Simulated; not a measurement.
# C4Gd2B4, a composed functional: a self-consistent calculation at fixed positions

Program: an electronic-structure code (development build), plane waves with its own PAW datasets. The cell is a known structure type with other elements put in, then strained and with its atoms displaced. It was generated, and needn't be a real material.

## Input

Lengths are in Å, energies in eV and positions fractional. Keys for the starting density, mixing and convergence are left out.

```yaml
crystal:
  lattice:
    - [5.619948, -0.006962, 0.079312]
    - [-0.006962, 5.317622, 0.082634]
    - [0.056225, 0.05858, 3.836745]
  atoms:
    - { symbol: C, position: [0.141122, 0.660828, 0.491555] }
    - { symbol: C, position: [0.324255, 0.134841, 0.528732] }
    - { symbol: C, position: [0.850002, 0.355399, 0.456918] }
    - { symbol: C, position: [0.637158, 0.833907, 0.536395] }
    - { symbol: Gd, position: [0.992305, 0.980532, 0.997003] }
    - { symbol: Gd, position: [0.495466, 0.499642, 0.979108] }
    - { symbol: B, position: [0.373119, 0.850521, 0.480724] }
    - { symbol: B, position: [0.132094, 0.364031, 0.510117] }
    - { symbol: B, position: [0.637289, 0.140405, 0.520772] }
    - { symbol: B, position: [0.856585, 0.632381, 0.497437] }
kpoints:
  mp_grid: { grid: [3, 4, 5], shift: [0.5, 0.5, 0.0] }
magnetization:
  spin_polarized: false
scf:
  occupations: { method: fermi_dirac }
  lower_state_search: "off"
hamiltonian:
  pseudopotentials: { kind: paw }
  xc: { exchange: slater, correlation: pbe }
basis:
  ecutwfc: 420
```

## Result

- Free energy: -19630.8081 eV per cell, -1963.0808 eV per atom (its zero depends on the PAW datasets)
- Energy extrapolated to zero smearing: -19629.9797 eV per cell
- Valence electrons: 64
- k-points at the start of the run: 30
- Spin: not polarised

Electrons near each atom are the smooth valence density's integral over a sphere (radii in Å: C 1.06, Gd 1.40, B 1.15). The spheres may overlap, only waves up to 11 Å⁻¹ are summed, and the values aren't ionic charges.

| Atom | Electrons |
|---|---|
| C 1 | 4.12 |
| C 2 | 4.02 |
| C 3 | 4.17 |
| C 4 | 4.18 |
| Gd 5 | 15.84 |
| Gd 6 | 15.86 |
| B 7 | 3.78 |
| B 8 | 3.58 |
| B 9 | 3.28 |
| B 10 | 3.77 |

Long-wave Fourier components of the smooth valence density, as its integral over the cell times exp(-iG·r), in electrons:

| h k l | d, Å | Re | Im |
|---|---|---|---|
| 1 0 0 | 5.618 | 0.27 | 0.16 |
| 0 1 0 | 5.316 | -0.29 | 2.41 |
| 1 -1 0 | 3.868 | 18.3 | -0.80 |
| 1 1 0 | 3.855 | 18.0 | 1.00 |
| 0 0 1 | 3.834 | 6.35 | 2.26 |
| 1 0 1 | 3.210 | 0.08 | -1.89 |
| 0 1 1 | 3.156 | -0.07 | 0.59 |
| 1 0 -1 | 3.125 | -0.44 | 2.69 |
| 0 1 -1 | 3.065 | 0.39 | 0.91 |
| 2 0 0 | 2.809 | 16.3 | 1.05 |
| 1 1 1 | 2.778 | 23.6 | 3.40 |
| 1 -1 -1 | 2.726 | 24.0 | -2.69 |
| 1 -1 1 | 2.719 | 23.4 | 2.10 |
| 1 1 -1 | 2.663 | 23.6 | 2.49 |

This state isn't known to be the ground state.
